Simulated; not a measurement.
# Tb2Ga4, PBE +U: a self-consistent calculation at fixed positions

Program: an electronic-structure code (development build), plane waves with its own PAW datasets. The cell is a known structure type with other elements put in, at an estimated volume. It was generated, and needn't be a real material.

## Input

Lengths are in Å, energies in eV and positions fractional. Keys for the starting density, mixing and convergence are left out.

```yaml
crystal:
  lattice:
    - [2.09842754, 3.63458718, 0.0]
    - [6.29528263, -3.63458718, 0.0]
    - [0.0, 0.0, 4.03978566]
  atoms:
    - { symbol: Tb, position: [0.0, 0.0, 0.0], spin: 6.0 }
    - { symbol: Tb, position: [0.5, 0.5, 0.0], spin: -6.0 }
    - { symbol: Ga, position: [0.0, 0.3333, 0.5] }
    - { symbol: Ga, position: [0.5, 0.8333, 0.5] }
    - { symbol: Ga, position: [0.49995, 0.16665, 0.5] }
    - { symbol: Ga, position: [0.99995, 0.66665, 0.5] }
kpoints:
  mp_grid: { grid: [4, 3, 5], shift: [0.0, 0.0, 0.5] }
magnetization:
  spin_polarized: true
scf:
  occupations: { method: fermi_dirac }
hamiltonian:
  pseudopotentials: { kind: paw }
  xc: pbe
  hubbard:
    projectors: all-electron-ortho-atomic
    sites: [{ species: Tb, l: f, u_eff: 4.6 }]
basis:
  ecutwfc: 420
```

## Result

- Free energy: -35022.6923 eV per cell, -5837.1154 eV per atom (its zero depends on the PAW datasets)
- Energy extrapolated to zero smearing: -35022.6479 eV per cell
- Valence electrons: 90
- k-points at the start of the run: 21
- Spin: collinear
- Total spin moment of the cell: about 0.0 μB

Electrons near each atom are the smooth valence density's integral over a sphere (radii in Å: Tb 1.40, Ga 1.40). The spheres may overlap, only waves up to 11 Å⁻¹ are summed, and the values aren't ionic charges. The spin moments are the program's own, from other spheres that don't overlap.

| Atom | Electrons | Spin moment, μB |
|---|---|---|
| Tb 1 | 16.74 | 6.12 |
| Tb 2 | 16.74 | -6.12 |
| Ga 3 | 12.32 | 0.00 |
| Ga 4 | 12.32 | 0.00 |
| Ga 5 | 12.32 | 0.00 |
| Ga 6 | 12.32 | 0.00 |

Long-wave Fourier components of the smooth valence density, as its integral over the cell times exp(-iG·r), in electrons:

| h k l | d, Å | Re | Im |
|---|---|---|---|
| 0 0 1 | 4.040 | -13.9 | 0.00 |
| 1 -1 0 | 3.635 | 6.05 | 0.00 |
| 0 2 0 | 3.635 | 6.04 | -0.01 |
| 1 1 0 | 3.635 | 6.04 | -0.01 |
| 1 -1 1 | 2.702 | 38.0 | 0.00 |
| 1 -1 -1 | 2.702 | 38.0 | 0.00 |
| 0 2 1 | 2.702 | 38.0 | 0.01 |
| 0 2 -1 | 2.702 | 38.0 | 0.01 |
| 1 1 1 | 2.702 | 38.0 | 0.01 |
| 1 1 -1 | 2.702 | 38.0 | 0.01 |
| 1 -3 0 | 2.098 | 44.7 | -0.01 |
| 2 0 0 | 2.098 | 44.6 | 0.01 |
| 1 3 0 | 2.098 | 44.7 | 0.02 |
| 0 0 2 | 2.020 | 43.1 | 0.00 |

This state isn't known to be the ground state. An open f shell has many self-consistent states, and a run often ends in a higher one.
